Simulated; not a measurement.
# Ir4Ce2Sn4, PBE: a self-consistent calculation at fixed positions

Program: an electronic-structure code (development build), plane waves with its own PAW datasets. The cell is disordered. It was generated, and needn't be a real material.

## Input

Lengths are in Å, energies in eV and positions fractional. Keys for the starting density, mixing and convergence are left out.

```yaml
crystal:
  lattice:
    - [5.29676, -0.53233, -1.144385]
    - [0.481643, 5.961476, 1.445214]
    - [0.252034, -0.916421, 6.438139]
  atoms:
    - { symbol: Ir, position: [0.161498, 0.078013, 0.272153] }
    - { symbol: Ir, position: [0.308016, 0.32632, 0.958076] }
    - { symbol: Ce, position: [0.68255, 0.233879, 0.339832] }
    - { symbol: Ce, position: [0.165294, 0.595874, 0.390998] }
    - { symbol: Sn, position: [0.10985, 0.091446, 0.658717] }
    - { symbol: Sn, position: [0.331571, 0.736051, 0.818524] }
    - { symbol: Ir, position: [0.951726, 0.857636, 0.969176] }
    - { symbol: Ir, position: [0.611492, 0.705032, 0.186602] }
    - { symbol: Sn, position: [0.777196, 0.61567, 0.666978] }
    - { symbol: Sn, position: [0.593405, 0.102216, 0.776716] }
kpoints:
  mp_grid: { grid: [4, 3, 3], shift: [0.0, 0.0, 0.0] }
magnetization:
  spin_polarized: false
scf:
  occupations: { method: fermi_dirac }
  lower_state_search: "off"
hamiltonian:
  pseudopotentials: { kind: paw }
  xc: pbe
basis:
  ecutwfc: 420
```

## Result

- Free energy: -84987.0702 eV per cell, -8498.7070 eV per atom (its zero depends on the PAW datasets)
- Energy extrapolated to zero smearing: -84986.8730 eV per cell
- Valence electrons: 148
- k-points at the start of the run: 19
- Spin: not polarised

Electrons near each atom are the smooth valence density's integral over a sphere (radii in Å: Ir 1.40, Ce 1.40, Sn 1.40). The spheres may overlap, only waves up to 11 Å⁻¹ are summed, and the values aren't ionic charges.

| Atom | Electrons |
|---|---|
| Ir 1 | 16.05 |
| Ir 2 | 16.02 |
| Ce 3 | 9.48 |
| Ce 4 | 9.44 |
| Sn 5 | 12.77 |
| Sn 6 | 12.80 |
| Ir 7 | 16.26 |
| Ir 8 | 15.90 |
| Sn 9 | 12.35 |
| Sn 10 | 12.62 |

Long-wave Fourier components of the smooth valence density, as its integral over the cell times exp(-iG·r), in electrons:

| h k l | d, Å | Re | Im |
|---|---|---|---|
| 0 0 1 | 6.402 | 15.0 | 7.77 |
| 0 1 0 | 6.114 | 14.3 | 7.90 |
| 1 0 0 | 5.370 | 1.58 | -11.2 |
| 0 1 1 | 4.634 | 2.12 | 11.8 |
| 1 0 -1 | 4.459 | -7.49 | -5.12 |
| 0 1 -1 | 4.236 | 4.92 | 4.94 |
| 1 -1 0 | 4.146 | 28.8 | -8.94 |
| 1 1 0 | 3.932 | -0.71 | -3.38 |
| 1 0 1 | 3.839 | -6.72 | -6.93 |
| 1 -1 -1 | 3.801 | 14.2 | 14.2 |
| 1 1 -1 | 3.432 | 8.81 | 18.9 |
| 1 1 1 | 3.274 | -14.3 | 15.9 |
| 1 -1 1 | 3.229 | 20.2 | -6.05 |
| 0 0 2 | 3.201 | -21.3 | 8.45 |

This state isn't known to be the ground state.
